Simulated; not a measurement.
# C4Pr2Cu2, LDA: a self-consistent calculation at fixed positions

Program: an electronic-structure code (development build), plane waves with its own PAW datasets. The cell is a known structure type with other elements put in, at an estimated volume. It was generated, and needn't be a real material.

## Input

Lengths are in Å, energies in eV and positions fractional. Keys for the starting density, mixing and convergence are left out.

```yaml
crystal:
  lattice:
    - [4.76895417, 0.0, 0.0]
    - [0.0, 4.76895417, 0.0]
    - [0.0, 0.0, 7.38955783]
  atoms:
    - { symbol: C, position: [0.1223, 0.5, 0.5] }
    - { symbol: C, position: [0.5, 0.1223, 0.0] }
    - { symbol: C, position: [0.8777, 0.5, 0.5] }
    - { symbol: C, position: [0.5, 0.8777, 0.0] }
    - { symbol: Pr, position: [0.0, 0.0, 0.25] }
    - { symbol: Pr, position: [0.0, 0.0, 0.75] }
    - { symbol: Cu, position: [0.5, 0.5, 0.0] }
    - { symbol: Cu, position: [0.5, 0.5, 0.5] }
kpoints:
  mp_grid: { grid: [4, 4, 3], shift: [0.0, 0.0, 0.0] }
magnetization:
  spin_polarized: false
scf:
  occupations: { method: fermi_dirac }
  lower_state_search: "off"
hamiltonian:
  pseudopotentials: { kind: paw }
  xc: lda
basis:
  ecutwfc: 420
```

## Result

- Free energy: -27581.3421 eV per cell, -3447.6678 eV per atom (its zero depends on the PAW datasets)
- Energy extrapolated to zero smearing: -27580.7684 eV per cell
- Valence electrons: 80
- k-points at the start of the run: 12
- Spin: not polarised

Electrons near each atom are the smooth valence density's integral over a sphere (radii in Å: C 1.06, Pr 1.40, Cu 1.40). The spheres may overlap, only waves up to 11 Å⁻¹ are summed, and the values aren't ionic charges.

| Atom | Electrons |
|---|---|
| C 1 | 4.60 |
| C 2 | 4.60 |
| C 3 | 4.60 |
| C 4 | 4.60 |
| Pr 5 | 10.33 |
| Pr 6 | 10.33 |
| Cu 7 | 19.16 |
| Cu 8 | 19.16 |

Long-wave Fourier components of the smooth valence density, as its integral over the cell times exp(-iG·r), in electrons:

| h k l | d, Å | Re | Im |
|---|---|---|---|
| 0 1 0 | 4.769 | -18.0 | 0.00 |
| 1 0 0 | 4.769 | -18.0 | 0.00 |
| 0 1 1 | 4.007 | 10.2 | 0.00 |
| 0 1 -1 | 4.007 | 10.2 | 0.00 |
| 1 0 1 | 4.007 | -10.2 | 0.00 |
| 1 0 -1 | 4.007 | -10.2 | 0.00 |
| 0 0 2 | 3.695 | 28.8 | 0.00 |
| 1 1 0 | 3.372 | 36.1 | 0.00 |
| 1 -1 0 | 3.372 | 36.1 | 0.00 |
| 0 1 2 | 2.921 | -40.8 | 0.00 |
| 0 1 -2 | 2.921 | -40.8 | 0.00 |
| 1 0 2 | 2.921 | -40.8 | 0.00 |
| 1 0 -2 | 2.921 | -40.8 | 0.00 |
| 1 1 2 | 2.491 | 12.4 | 0.00 |

This state isn't known to be the ground state.
